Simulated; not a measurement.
# OLi, a composed functional: a self-consistent calculation at fixed positions

Program: an electronic-structure code (development build), plane waves with its own PAW datasets. The system is an isolated atom, molecule or cluster in a periodic box.

## Input

Lengths are in Å, energies in eV and positions fractional. Keys for the starting density, mixing and convergence are left out.

```yaml
crystal:
  lattice:
    - [9.38098, 0.0, 0.0]
    - [0.0, 9.38098, 0.0]
    - [0.0, 0.0, 9.38098]
  atoms:
    - { symbol: O, position: [0.5, 0.5, 0.399196316], spin: 2.0 }
    - { symbol: Li, position: [0.5, 0.5, 0.600803684] }
kpoints:
  mp_grid: { grid: [1, 1, 1], shift: [0.0, 0.0, 0.0] }
magnetization:
  spin_polarized: true
scf:
  occupations: { method: fermi_dirac }
hamiltonian:
  pseudopotentials: { kind: paw }
  xc: { exchange: r2scan, correlation: pbe }
basis:
  ecutwfc: 500
total_charge: -1
```

## Result

- Free energy: -772.4534 eV per cell, -386.2267 eV per atom (its zero depends on the PAW datasets)
- Energy extrapolated to zero smearing: -772.4486 eV per cell
- Valence electrons: 10
- k-points at the start of the run: 1 (the crystal's symmetry wasn't imposed)
- Spin: collinear
- Total spin moment of the cell: about 2.0 μB

Electrons near each atom are the smooth valence density's integral over a sphere (radii in Å: O 0.95, Li 1.40). The spheres may overlap, only waves up to 11 Å⁻¹ are summed, and the values aren't ionic charges. The spin moments are the program's own, from other spheres that don't overlap.

| Atom | Electrons | Spin moment, μB |
|---|---|---|
| O 1 | 5.38 | 0.78 |
| Li 2 | 2.70 | 0.01 |

Long-wave Fourier components of the smooth valence density, as its integral over the cell times exp(-iG·r), in electrons:

| h k l | d, Å | Re | Im |
|---|---|---|---|
| 0 0 1 | 9.381 | -7.03 | -1.98 |
| 0 1 0 | 9.381 | -8.97 | 0.00 |
| 1 0 0 | 9.381 | -9.04 | 0.00 |
| 0 1 1 | 6.633 | 6.70 | 2.14 |
| 0 1 -1 | 6.633 | 6.70 | -2.14 |
| 1 0 1 | 6.633 | 6.76 | 2.19 |
| 1 0 -1 | 6.633 | 6.76 | -2.19 |
| 1 1 0 | 6.633 | 8.50 | 0.00 |
| 1 -1 0 | 6.633 | 8.50 | 0.00 |
| 1 1 1 | 5.416 | -6.47 | -2.14 |
| 1 1 -1 | 5.416 | -6.47 | 2.14 |
| 1 -1 1 | 5.416 | -6.47 | -2.14 |
| 1 -1 -1 | 5.416 | -6.47 | 2.14 |
| 0 0 2 | 4.691 | 2.21 | 3.42 |

This state isn't known to be the ground state.
